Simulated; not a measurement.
# Mn6Ge6Zr, a composed functional: a self-consistent calculation at fixed positions

Program: an electronic-structure code (development build), plane waves with its own PAW datasets. The cell is disordered. It was generated, and needn't be a real material.

## Input

Lengths are in Å, energies in eV and positions fractional. Keys for the starting density, mixing and convergence are left out.

```yaml
crystal:
  lattice:
    - [5.614227, -0.510168, 0.623814]
    - [-1.787088, 6.442026, 1.514879]
    - [-0.512644, 1.068731, 5.855106]
  atoms:
    - { symbol: Mn, position: [0.642941, 0.382089, 0.252599] }
    - { symbol: Mn, position: [0.737465, 0.164596, 0.681856] }
    - { symbol: Mn, position: [0.637279, 0.616492, 0.495864] }
    - { symbol: Mn, position: [0.014276, 0.209719, 0.309347] }
    - { symbol: Mn, position: [0.159602, 0.764862, 0.50815] }
    - { symbol: Mn, position: [0.706742, 0.749278, 0.860571] }
    - { symbol: Ge, position: [0.186621, 0.38638, 0.624318] }
    - { symbol: Ge, position: [0.838365, 0.445439, 0.850486] }
    - { symbol: Zr, position: [0.33732, 0.129062, 0.02958] }
    - { symbol: Ge, position: [0.725688, 0.980887, 0.131007] }
    - { symbol: Ge, position: [0.303548, 0.097611, 0.598513] }
    - { symbol: Ge, position: [0.255629, 0.533943, 0.919755] }
    - { symbol: Ge, position: [0.090194, 0.687824, 0.141822] }
kpoints:
  mp_grid: { grid: [4, 3, 4], shift: [0.5, 0.0, 0.0] }
magnetization:
  spin_polarized: false
scf:
  occupations: { method: fermi_dirac, width: 0.0576 }
  lower_state_search: "off"
hamiltonian:
  pseudopotentials: { kind: paw }
  xc: { exchange: { rpbe: 0.61, rpw86: 0.39 }, correlation: lyp }
basis:
  ecutwfc: 420
```

## Result

- Free energy: -53526.6021 eV per cell, -4117.4309 eV per atom (its zero depends on the PAW datasets)
- Energy extrapolated to zero smearing: -53526.4878 eV per cell
- Valence electrons: 186
- k-points at the start of the run: 24
- Spin: not polarised

Electrons near each atom are the smooth valence density's integral over a sphere (radii in Å: Mn 1.40, Ge 1.40, Zr 1.40). The spheres may overlap, only waves up to 11 Å⁻¹ are summed, and the values aren't ionic charges.

| Atom | Electrons |
|---|---|
| Mn 1 | 14.73 |
| Mn 2 | 14.82 |
| Mn 3 | 14.52 |
| Mn 4 | 14.67 |
| Mn 5 | 14.72 |
| Mn 6 | 14.50 |
| Ge 7 | 13.56 |
| Ge 8 | 13.54 |
| Zr 9 | 10.30 |
| Ge 10 | 13.14 |
| Ge 11 | 13.36 |
| Ge 12 | 13.56 |
| Ge 13 | 13.13 |

Long-wave Fourier components of the smooth valence density, as the integral over the cell of the density times exp(-iG·r), in electrons:

| h k l | d, Å | Re | Im |
|---|---|---|---|
| 0 1 0 | 5.862 | -17.3 | -8.76 |
| 0 0 1 | 5.388 | -4.06 | 8.23 |
| 1 0 0 | 5.310 | 9.09 | 6.90 |
| 0 1 1 | 5.255 | -3.20 | -0.42 |
| 1 -1 0 | 4.880 | -5.37 | -0.64 |
| 1 0 1 | 4.120 | 1.69 | 6.14 |
| 1 -1 -1 | 4.079 | -0.13 | 9.22 |
| 1 0 -1 | 3.515 | -3.16 | 18.2 |
| 1 1 1 | 3.466 | -11.9 | -0.60 |
| 1 1 0 | 3.387 | -3.98 | 1.70 |
| 0 1 -1 | 3.317 | -2.52 | 15.6 |
| 1 -1 1 | 3.283 | -14.0 | 6.24 |
| 0 2 1 | 3.224 | 23.7 | 12.5 |
| 1 -2 -1 | 3.203 | -11.1 | 1.95 |

This state isn't known to be the ground state. Spin polarisation was switched off, and a magnetic state may lie much lower.
